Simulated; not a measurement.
# Bi2K2F12, PBE: a self-consistent calculation at fixed positions

Program: an electronic-structure code (development build), plane waves with its own PAW datasets. The cell is strained, with displaced atoms. It was generated, and needn't be a real material.

## Input

Lengths are in Å, energies in eV and positions fractional. Keys for the starting density, mixing and convergence are left out.

```yaml
crystal:
  lattice:
    - [5.424958, 0.031503, -0.059315]
    - [0.031503, 5.197545, -0.00477]
    - [-0.113815, -0.009154, 10.282014]
  atoms:
    - { symbol: Bi, position: [0.99899, 0.00156, 0.249385] }
    - { symbol: Bi, position: [0.001596, 0.989923, 0.755592] }
    - { symbol: K, position: [0.50379, 0.492492, 0.000875] }
    - { symbol: K, position: [0.504788, 0.500545, 0.505265] }
    - { symbol: F, position: [0.285784, 0.717308, 0.249045] }
    - { symbol: F, position: [0.709337, 0.708131, 0.747059] }
    - { symbol: F, position: [0.709671, 0.285264, 0.255416] }
    - { symbol: F, position: [0.289395, 0.288946, 0.748917] }
    - { symbol: F, position: [0.27507, 0.127299, 0.108707] }
    - { symbol: F, position: [0.124608, 0.720899, 0.889119] }
    - { symbol: F, position: [0.720188, 0.863775, 0.10744] }
    - { symbol: F, position: [0.871397, 0.273633, 0.892283] }
    - { symbol: F, position: [0.717643, 0.132971, 0.608865] }
    - { symbol: F, position: [0.870689, 0.723988, 0.388494] }
    - { symbol: F, position: [0.281829, 0.874008, 0.608601] }
    - { symbol: F, position: [0.121355, 0.277308, 0.391535] }
kpoints:
  mp_grid: { grid: [4, 4, 2], shift: [0.0, 0.5, 0.5] }
magnetization:
  spin_polarized: false
scf:
  occupations: { method: fermi_dirac }
  lower_state_search: "off"
hamiltonian:
  pseudopotentials: { kind: paw }
  xc: pbe
basis:
  ecutwfc: 420
```

## Result

- Free energy: -37567.9099 eV per cell, -2347.9944 eV per atom (its zero depends on the PAW datasets)
- Energy extrapolated to zero smearing: -37567.9022 eV per cell
- Valence electrons: 132
- k-points at the start of the run: 16
- Spin: not polarised

Electrons near each atom are the smooth valence density's integral over a sphere (radii in Å: Bi 1.40, K 1.40, F 0.96). The spheres may overlap, only waves up to 11 Å⁻¹ are summed, and the values aren't ionic charges.

| Atom | Electrons |
|---|---|
| Bi 1 | 12.60 |
| Bi 2 | 12.59 |
| K 3 | 7.84 |
| K 4 | 7.84 |
| F 5 | 6.61 |
| F 6 | 6.60 |
| F 7 | 6.60 |
| F 8 | 6.58 |
| F 9 | 6.60 |
| F 10 | 6.64 |
| F 11 | 6.60 |
| F 12 | 6.61 |
| F 13 | 6.59 |
| F 14 | 6.61 |
| F 15 | 6.58 |
| F 16 | 6.61 |

Long-wave Fourier components of the smooth valence density, as its integral over the cell times exp(-iG·r), in electrons:

| h k l | d, Å | Re | Im |
|---|---|---|---|
| 0 0 1 | 10.280 | 0.21 | 0.22 |
| 1 0 0 | 5.424 | 15.8 | 0.61 |
| 0 1 0 | 5.197 | 15.8 | 0.28 |
| 0 0 2 | 5.140 | -24.0 | 0.23 |
| 1 0 -1 | 4.841 | 0.47 | 0.35 |
| 1 0 1 | 4.754 | 1.01 | -0.99 |
| 0 1 -1 | 4.641 | 0.84 | 0.76 |
| 0 1 1 | 4.635 | 0.01 | -0.42 |
| 1 1 0 | 3.775 | 26.2 | -0.23 |
| 1 0 -2 | 3.772 | -21.8 | -21.6 |
| 1 -1 0 | 3.731 | 25.9 | -1.49 |
| 1 0 2 | 3.691 | -22.8 | 22.5 |
| 0 1 -2 | 3.658 | -22.4 | 17.8 |
| 0 1 2 | 3.652 | -21.3 | -20.0 |

This state isn't known to be the ground state.
